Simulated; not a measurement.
# Si4Cu4Tb3, PBE: a self-consistent calculation at fixed positions

Program: an electronic-structure code (development build), plane waves with its own PAW datasets. The cell is strained, with displaced atoms. It was generated, and needn't be a real material.

## Input

Lengths are in Å, energies in eV and positions fractional. Keys for the starting density, mixing and convergence are left out.

```yaml
crystal:
  lattice:
    - [0.050163, -0.031874, 4.303332]
    - [-0.020521, -6.724078, 0.050459]
    - [7.014174, 3.399491, -2.093636]
  atoms:
    - { symbol: Si, position: [0.194349, 0.717541, 0.435095] }
    - { symbol: Si, position: [0.772605, 0.276591, 0.568969] }
    - { symbol: Cu, position: [0.321534, 0.143326, 0.658291] }
    - { symbol: Cu, position: [0.692575, 0.81904, 0.358484] }
    - { symbol: Cu, position: [0.270821, 0.508703, 0.636863] }
    - { symbol: Cu, position: [0.674394, 0.475054, 0.338543] }
    - { symbol: Si, position: [0.529536, 0.813099, 0.972308] }
    - { symbol: Si, position: [0.499266, 0.145673, 0.998814] }
    - { symbol: Tb, position: [0.127925, 0.147195, 0.286997] }
    - { symbol: Tb, position: [0.905979, 0.874299, 0.777049] }
    - { symbol: Tb, position: [0.014382, 0.514218, 0.020887] }
kpoints:
  mp_grid: { grid: [4, 3, 3], shift: [0.5, 0.0, 0.0] }
magnetization:
  spin_polarized: false
scf:
  occupations: { method: fermi_dirac }
  lower_state_search: "off"
hamiltonian:
  pseudopotentials: { kind: paw }
  xc: pbe
basis:
  ecutwfc: 420
```

## Result

- Free energy: -58864.3285 eV per cell, -5351.3026 eV per atom (its zero depends on the PAW datasets)
- Energy extrapolated to zero smearing: -58863.0781 eV per cell
- Valence electrons: 149
- k-points at the start of the run: 18
- Spin: not polarised

Electrons near each atom are the smooth valence density's integral over a sphere (radii in Å: Si 1.40, Cu 1.40, Tb 1.40). The spheres may overlap, only waves up to 11 Å⁻¹ are summed, and the values aren't ionic charges.

| Atom | Electrons |
|---|---|
| Si 1 | 3.45 |
| Si 2 | 3.33 |
| Cu 3 | 18.55 |
| Cu 4 | 18.68 |
| Cu 5 | 18.67 |
| Cu 6 | 18.65 |
| Si 7 | 3.59 |
| Si 8 | 3.55 |
| Tb 9 | 16.90 |
| Tb 10 | 16.98 |
| Tb 11 | 16.80 |

Long-wave Fourier components of the smooth valence density, as its integral over the cell times exp(-iG·r), in electrons:

| h k l | d, Å | Re | Im |
|---|---|---|---|
| 0 0 1 | 7.027 | -26.0 | -1.88 |
| 0 1 -1 | 6.080 | -1.26 | -3.99 |
| 0 1 0 | 6.050 | -9.64 | 0.78 |
| 1 0 0 | 4.141 | 10.2 | -4.21 |
| 1 0 -1 | 4.087 | -7.72 | 1.11 |
| 0 1 -2 | 3.855 | -0.30 | -4.80 |
| 0 1 1 | 3.832 | -1.93 | 12.0 |
| 1 1 -1 | 3.649 | 37.7 | 5.16 |
| 1 -1 0 | 3.599 | 32.0 | -3.18 |
| 0 0 2 | 3.514 | -24.8 | 6.99 |
| 0 2 -1 | 3.362 | 3.15 | -3.58 |
| 1 1 0 | 3.260 | -29.1 | 2.85 |
| 1 -1 1 | 3.234 | -25.3 | -6.22 |
| 1 1 -2 | 3.217 | -30.3 | -0.50 |

This state isn't known to be the ground state.
